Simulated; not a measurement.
# RbNbO3, PBEsol with spin-orbit coupling: a self-consistent calculation at fixed positions

Program: an electronic-structure code (development build), plane waves with its own PAW datasets. The cell matches entry 1568982 of the Crystallography Open Database, at 0.995 times its volume per atom.

## Input

Lengths are in Å, energies in eV and positions fractional. Keys for the starting density, mixing and convergence are left out.

```yaml
crystal:
  lattice:
    - [4.002248, 0.0, 0.0]
    - [0.0, 4.002248, 0.0]
    - [0.0, 0.0, 4.308212]
  atoms:
    - { symbol: Rb, position: [0.0, 0.0, 0.0] }
    - { symbol: Nb, position: [0.5, 0.5, 0.5251], spin: 1, spin_axis: [0.0, 0.0, 1.0] }
    - { symbol: O, position: [0.5, 0.5, 0.9509] }
    - { symbol: O, position: [0.5, 0.0, 0.4742] }
    - { symbol: O, position: [0.0, 0.5, 0.4742] }
kpoints:
  mp_grid: { grid: [5, 5, 4], shift: [0.0, 0.0, 0.5] }
magnetization:
  noncollinear: true
  spin_orbit: true
scf:
  occupations: { method: fermi_dirac }
hamiltonian:
  pseudopotentials: { kind: paw_fr }
  xc: pbesol
basis:
  ecutwfc: 420
```

## Result

- Free energy: -9401.4205 eV per cell, -1880.2841 eV per atom (its zero depends on the PAW datasets)
- Energy extrapolated to zero smearing: -9401.4205 eV per cell
- Valence electrons: 40
- k-points at the start of the run: 14
- Spin: spinor wavefunctions, with every site's spin moment under 0.01 μB

Electrons near each atom are the smooth valence density's integral over a sphere (radii in Å: Rb 1.40, Nb 1.40, O 0.95). The spheres may overlap, only waves up to 11 Å⁻¹ are summed, and the values aren't ionic charges.

| Atom | Electrons |
|---|---|
| Rb 1 | 7.55 |
| Nb 2 | 11.96 |
| O 3 | 5.70 |
| O 4 | 5.71 |
| O 5 | 5.71 |

Long-wave Fourier components of the smooth valence density, as the integral over the cell of the density times exp(-iG·r), in electrons:

| h k l | d, Å | Re | Im |
|---|---|---|---|
| 0 0 1 | 4.308 | -8.25 | 1.35 |
| 0 1 0 | 4.002 | -7.96 | 0.00 |
| 1 0 0 | 4.002 | -7.96 | 0.00 |
| 0 1 1 | 2.932 | 6.19 | -2.42 |
| 0 1 -1 | 2.932 | 6.19 | 2.42 |
| 1 0 1 | 2.932 | 6.19 | -2.42 |
| 1 0 -1 | 2.932 | 6.19 | 2.42 |
| 1 1 0 | 2.830 | 5.69 | 0.00 |
| 1 -1 0 | 2.830 | 5.69 | 0.00 |
| 1 1 1 | 2.365 | 8.73 | 3.14 |
| 1 1 -1 | 2.365 | 8.73 | -3.14 |
| 1 -1 1 | 2.365 | 8.73 | 3.14 |
| 1 -1 -1 | 2.365 | 8.73 | -3.14 |
| 0 0 2 | 2.154 | 15.3 | 2.77 |

This state isn't known to be the ground state.
